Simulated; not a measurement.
# HfSe2, r2SCAN with spin-orbit coupling: a self-consistent calculation at fixed positions

Program: an electronic-structure code (development build), plane waves with its own PAW datasets. The cell is a known structure type with other elements put in, at an estimated volume. It was generated, and needn't be a real material.

## Input

Lengths are in Å, energies in eV and positions fractional. Keys for the starting density, mixing and convergence are left out.

```yaml
crystal:
  lattice:
    - [1.917144, 3.320589, 0.0]
    - [-1.917144, 3.320589, 0.0]
    - [0.0, 0.0, 6.179226]
  atoms:
    - { symbol: Hf, position: [0.0, 0.0, 0.0] }
    - { symbol: Se, position: [0.33333, 0.33334, 0.2492] }
    - { symbol: Se, position: [0.66667, 0.66666, 0.7508] }
kpoints:
  mp_grid: { grid: [5, 5, 3], shift: [0.0, 0.0, 0.5] }
magnetization:
  noncollinear: true
  spin_orbit: true
scf:
  occupations: { method: fermi_dirac }
hamiltonian:
  pseudopotentials: { kind: paw_fr }
  xc: r2scan
basis:
  ecutwfc: 500
```

## Result

- Free energy: -26661.8210 eV per cell, -8887.2737 eV per atom (its zero depends on the PAW datasets)
- Energy extrapolated to zero smearing: -26661.8202 eV per cell
- Valence electrons: 58
- k-points at the start of the run: 12
- Spin: spinor wavefunctions, with every site's spin moment under 0.01 μB

Electrons near each atom are the smooth valence density's integral over a sphere (radii in Å: Hf 1.40, Se 1.40). The spheres may overlap, only waves up to 11 Å⁻¹ are summed, and the values aren't ionic charges.

| Atom | Electrons |
|---|---|
| Hf 1 | 23.81 |
| Se 2 | 15.20 |
| Se 3 | 15.20 |

Long-wave Fourier components of the smooth valence density, as its integral over the cell times exp(-iG·r), in electrons:

| h k l | d, Å | Re | Im |
|---|---|---|---|
| 0 0 1 | 6.179 | 23.2 | 0.00 |
| 0 1 0 | 3.321 | 6.73 | 0.00 |
| 1 0 0 | 3.321 | 6.73 | 0.00 |
| 1 1 0 | 3.321 | 6.73 | 0.00 |
| 0 0 2 | 3.090 | -4.57 | 0.00 |
| 0 1 1 | 2.925 | -1.71 | 0.00 |
| 0 1 -1 | 2.925 | 35.5 | 0.00 |
| 1 0 1 | 2.925 | -1.71 | 0.00 |
| 1 0 -1 | 2.925 | 35.5 | 0.00 |
| 1 1 1 | 2.925 | 35.5 | 0.00 |
| 1 1 -1 | 2.925 | -1.71 | 0.00 |
| 0 1 2 | 2.262 | 22.3 | 0.00 |
| 0 1 -2 | 2.262 | 22.9 | 0.00 |
| 1 0 2 | 2.262 | 22.3 | 0.00 |

This state isn't known to be the ground state.
